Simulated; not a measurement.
# In4LiRu2, r2SCAN: a self-consistent calculation at fixed positions

Program: an electronic-structure code (development build), plane waves with its own PAW datasets. The cell is a crystal's, with a point defect. It was generated, and needn't be a real material.

## Input

Lengths are in Å, energies in eV and positions fractional. Keys for the starting density, mixing and convergence are left out.

```yaml
crystal:
  lattice:
    - [-3.148419, 0.08303, 3.386714]
    - [3.091504, 0.181096, 3.329799]
    - [0.098067, 6.042576, 0.264126]
  atoms:
    - { symbol: In, position: [0.984783, 0.55052, 0.227287] }
    - { symbol: In, position: [0.479463, 0.996143, 0.657417] }
    - { symbol: In, position: [0.05124, 0.542472, 0.774167] }
    - { symbol: In, position: [0.539825, 0.023249, 0.247795] }
    - { symbol: Li, position: [0.944824, 0.04946, 0.983953] }
    - { symbol: Ru, position: [0.987755, 0.028993, 0.552731] }
    - { symbol: Ru, position: [0.502696, 0.45389, 0.995623] }
kpoints:
  mp_grid: { grid: [4, 4, 3], shift: [0.5, 0.0, 0.5] }
magnetization:
  spin_polarized: false
scf:
  occupations: { method: fermi_dirac, width: 0.1122 }
  lower_state_search: "off"
hamiltonian:
  pseudopotentials: { kind: paw }
  xc: r2scan
basis:
  ecutwfc: 500
```

## Result

- Free energy: -34431.0833 eV per cell, -4918.7262 eV per atom (its zero depends on the PAW datasets)
- Energy extrapolated to zero smearing: -34431.0206 eV per cell
- Valence electrons: 87
- k-points at the start of the run: 24
- Spin: not polarised

Electrons near each atom are the smooth valence density's integral over a sphere (radii in Å: In 1.40, Li 1.40, Ru 1.40). The spheres may overlap, only waves up to 11 Å⁻¹ are summed, and the values aren't ionic charges.

| Atom | Electrons |
|---|---|
| In 1 | 11.60 |
| In 2 | 11.94 |
| In 3 | 11.84 |
| In 4 | 11.84 |
| Li 5 | 3.21 |
| Ru 6 | 15.50 |
| Ru 7 | 15.35 |

Long-wave Fourier components of the smooth valence density, as its integral over the cell times exp(-iG·r), in electrons:

| h k l | d, Å | Re | Im |
|---|---|---|---|
| 0 0 1 | 6.025 | 0.61 | 3.39 |
| 1 0 0 | 4.610 | 2.01 | 0.98 |
| 0 1 0 | 4.520 | 3.26 | -2.18 |
| 0 1 1 | 3.764 | -27.4 | 0.73 |
| 1 0 1 | 3.721 | -6.70 | 4.99 |
| 1 0 -1 | 3.604 | -19.1 | -4.04 |
| 0 1 -1 | 3.484 | -25.6 | -3.45 |
| 1 1 0 | 3.349 | -7.81 | 10.3 |
| 1 -1 0 | 3.118 | -9.63 | -2.04 |
| 1 1 1 | 3.037 | 5.75 | 10.8 |
| 0 0 2 | 3.013 | -5.82 | -12.3 |
| 1 1 -1 | 2.829 | 2.30 | -0.17 |
| 1 -1 -1 | 2.808 | 6.14 | -7.58 |
| 1 -1 1 | 2.733 | 0.85 | 0.10 |

This state isn't known to be the ground state.
